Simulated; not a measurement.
# Ba2CaTeO6, PBE: a self-consistent calculation at fixed positions

Program: an electronic-structure code (development build), plane waves with its own PAW datasets. The cell matches entry 2311579 of the Crystallography Open Database, at 0.994 times its volume per atom.

## Input

Lengths are in Å, energies in eV and positions fractional. Keys for the starting density, mixing and convergence are left out.

```yaml
crystal:
  lattice:
    - [0.0, 4.167784, 4.167784]
    - [4.167784, 0.0, 4.167784]
    - [4.167784, 4.167784, 0.0]
  atoms:
    - { symbol: Ba, position: [0.25, 0.25, 0.25] }
    - { symbol: Ba, position: [0.75, 0.75, 0.75] }
    - { symbol: Ca, position: [0.0, 0.0, 0.0] }
    - { symbol: Te, position: [0.5, 0.5, 0.5] }
    - { symbol: O, position: [0.731, 0.269, 0.269] }
    - { symbol: O, position: [0.269, 0.731, 0.269] }
    - { symbol: O, position: [0.269, 0.731, 0.731] }
    - { symbol: O, position: [0.731, 0.269, 0.731] }
    - { symbol: O, position: [0.269, 0.269, 0.731] }
    - { symbol: O, position: [0.731, 0.731, 0.269] }
kpoints:
  mp_grid: { grid: [4, 4, 4], shift: [0.0, 0.0, 0.0] }
magnetization:
  spin_polarized: false
scf:
  occupations: { method: fermi_dirac }
  lower_state_search: "off"
hamiltonian:
  pseudopotentials: { kind: paw }
  xc: pbe
basis:
  ecutwfc: 420
```

## Result

- Free energy: -24109.1271 eV per cell, -2410.9127 eV per atom (its zero depends on the PAW datasets)
- Energy extrapolated to zero smearing: -24109.1271 eV per cell
- Valence electrons: 82
- k-points at the start of the run: 8
- Spin: not polarised

Electrons near each atom are the smooth valence density's integral over a sphere (radii in Å: Ba 1.40, Ca 1.40, Te 1.40, O 0.95). The spheres may overlap, only waves up to 11 Å⁻¹ are summed, and the values aren't ionic charges.

| Atom | Electrons |
|---|---|
| Ba 1 | 7.38 |
| Ba 2 | 7.38 |
| Ca 3 | 8.85 |
| Te 4 | 15.42 |
| O 5 | 5.75 |
| O 6 | 5.75 |
| O 7 | 5.75 |
| O 8 | 5.75 |
| O 9 | 5.75 |
| O 10 | 5.75 |

Long-wave Fourier components of the smooth valence density, as its integral over the cell times exp(-iG·r), in electrons:

| h k l | d, Å | Re | Im |
|---|---|---|---|
| 0 0 1 | 4.812 | -8.57 | 0.00 |
| 0 1 0 | 4.812 | -8.57 | 0.00 |
| 1 0 0 | 4.812 | -8.57 | 0.00 |
| 1 1 1 | 4.812 | -8.57 | 0.00 |
| 0 1 1 | 4.168 | 18.4 | 0.00 |
| 1 0 1 | 4.168 | 18.4 | 0.00 |
| 1 1 0 | 4.168 | 18.4 | 0.00 |
| 0 1 -1 | 2.947 | 12.7 | 0.00 |
| 1 0 -1 | 2.947 | 12.7 | 0.00 |
| 1 1 2 | 2.947 | 12.7 | 0.00 |
| 1 2 1 | 2.947 | 12.7 | 0.00 |
| 1 -1 0 | 2.947 | 12.7 | 0.00 |
| 2 1 1 | 2.947 | 12.7 | 0.00 |
| 0 1 2 | 2.513 | -2.09 | 0.00 |

This state isn't known to be the ground state.
